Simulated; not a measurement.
# Ca6Nb2, a composed functional: a self-consistent calculation at fixed positions

Program: an electronic-structure code (development build), plane waves with its own PAW datasets. The cell is a known structure type with other elements put in, at an estimated volume. It was generated, and needn't be a real material.

## Input

Lengths are in Å, energies in eV and positions fractional. Keys for the starting density, mixing and convergence are left out.

```yaml
crystal:
  lattice:
    - [3.005601, -5.808322, 0.0]
    - [3.005601, -2.126513, -5.40505]
    - [7.115081, 0.0, 0.0]
  atoms:
    - { symbol: Ca, position: [0.38, 0.75, 0.75] }
    - { symbol: Ca, position: [0.12, 0.38, 0.75] }
    - { symbol: Ca, position: [0.75, 0.12, 0.75] }
    - { symbol: Ca, position: [0.62, 0.25, 0.25] }
    - { symbol: Ca, position: [0.88, 0.62, 0.25] }
    - { symbol: Ca, position: [0.25, 0.88, 0.25] }
    - { symbol: Nb, position: [0.0, 0.0, 0.0] }
    - { symbol: Nb, position: [0.5, 0.5, 0.5] }
kpoints:
  mp_grid: { grid: [4, 4, 3], shift: [0.5, 0.5, 0.5] }
magnetization:
  spin_polarized: false
scf:
  occupations: { method: fermi_dirac }
  lower_state_search: "off"
hamiltonian:
  pseudopotentials: { kind: paw }
  xc: { exchange: { rpbe: 0.73, pbe: 0.27 }, correlation: pbe }
basis:
  ecutwfc: 420
```

## Result

- Free energy: -20023.0495 eV per cell, -2502.8812 eV per atom (its zero depends on the PAW datasets)
- Energy extrapolated to zero smearing: -20022.9191 eV per cell
- Valence electrons: 86
- k-points at the start of the run: 16
- Spin: not polarised

Electrons near each atom are the smooth valence density's integral over a sphere (radii in Å: Ca 1.40, Nb 1.40). The spheres may overlap, only waves up to 11 Å⁻¹ are summed, and the values aren't ionic charges.

| Atom | Electrons |
|---|---|
| Ca 1 | 8.78 |
| Ca 2 | 8.78 |
| Ca 3 | 8.78 |
| Ca 4 | 8.78 |
| Ca 5 | 8.78 |
| Ca 6 | 8.78 |
| Nb 7 | 11.88 |
| Nb 8 | 11.88 |

Long-wave Fourier components of the smooth valence density, as its integral over the cell times exp(-iG·r), in electrons:

| h k l | d, Å | Re | Im |
|---|---|---|---|
| 1 0 1 | 4.800 | 25.9 | 0.00 |
| 1 1 0 | 4.800 | 25.9 | 0.00 |
| 0 1 1 | 4.800 | 25.9 | 0.00 |
| 0 1 -1 | 3.534 | 11.5 | 0.00 |
| 1 0 -1 | 3.534 | 11.5 | 0.00 |
| 1 1 2 | 3.534 | 11.5 | 0.00 |
| 1 2 1 | 3.270 | -2.20 | 0.00 |
| 1 -1 0 | 3.270 | -2.20 | 0.00 |
| 2 1 1 | 3.270 | -2.20 | 0.00 |
| 0 0 2 | 3.015 | -20.1 | 0.00 |
| 1 2 0 | 2.875 | 26.5 | 0.00 |
| 1 -1 -1 | 2.875 | 26.5 | 0.00 |
| 2 1 0 | 2.875 | -26.5 | 0.00 |
| 1 2 2 | 2.875 | -26.5 | 0.00 |

This state isn't known to be the ground state.
